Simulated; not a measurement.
# CdO2In, r2SCAN: a self-consistent calculation at fixed positions

Program: an electronic-structure code (development build), plane waves with its own PAW datasets. The cell is a known structure type with other elements put in, then strained and with its atoms displaced. It was generated, and needn't be a real material.

## Input

Lengths are in Å, energies in eV and positions fractional. Keys for the starting density, mixing and convergence are left out.

```yaml
crystal:
  lattice:
    - [1.696931, 2.946695, -0.003826]
    - [-1.747414, 2.975841, 0.043388]
    - [-0.073841, -1.930316, 6.194774]
  atoms:
    - { symbol: Cd, position: [0.02801, 0.008915, 0.011609] }
    - { symbol: O, position: [0.091086, 0.129144, 0.337636] }
    - { symbol: O, position: [0.929706, 0.879684, 0.658692] }
    - { symbol: In, position: [0.47859, 0.514035, 0.499852] }
kpoints:
  mp_grid: { grid: [6, 6, 3], shift: [0.0, 0.5, 0.0] }
magnetization:
  spin_polarized: false
scf:
  occupations: { method: fermi_dirac }
  lower_state_search: "off"
hamiltonian:
  pseudopotentials: { kind: paw }
  xc: r2scan
basis:
  ecutwfc: 500
```

## Result

- Free energy: -15016.7076 eV per cell, -3754.1769 eV per atom (its zero depends on the PAW datasets)
- Energy extrapolated to zero smearing: -15016.6839 eV per cell
- Valence electrons: 45
- k-points at the start of the run: 54
- Spin: not polarised

Electrons near each atom are the smooth valence density's integral over a sphere (radii in Å: Cd 1.40, O 0.95, In 1.40). The spheres may overlap, only waves up to 11 Å⁻¹ are summed, and the values aren't ionic charges.

| Atom | Electrons |
|---|---|
| Cd 1 | 18.79 |
| O 2 | 5.72 |
| O 3 | 5.69 |
| In 4 | 11.53 |

Long-wave Fourier components of the smooth valence density, as its integral over the cell times exp(-iG·r), in electrons:

| h k l | d, Å | Re | Im |
|---|---|---|---|
| 0 0 1 | 6.206 | 0.73 | -1.36 |
| 0 0 2 | 3.103 | 17.4 | -2.07 |
| 0 1 0 | 2.975 | 12.3 | -0.27 |
| 1 1 -1 | 2.918 | 11.6 | -3.04 |
| 1 0 0 | 2.911 | 13.5 | -3.79 |
| 1 1 0 | 2.832 | 22.1 | -2.87 |
| 1 0 -1 | 2.831 | 19.4 | -0.36 |
| 0 1 -1 | 2.828 | 21.9 | -0.49 |
| 0 1 1 | 2.557 | 10.5 | -1.97 |
| 1 1 -2 | 2.483 | 10.3 | 0.17 |
| 1 0 1 | 2.475 | 10.7 | -1.64 |
| 1 0 -2 | 2.335 | -0.83 | -0.58 |
| 1 1 1 | 2.333 | -2.42 | -3.01 |
| 0 1 -2 | 2.300 | -1.78 | 1.84 |

This state isn't known to be the ground state.
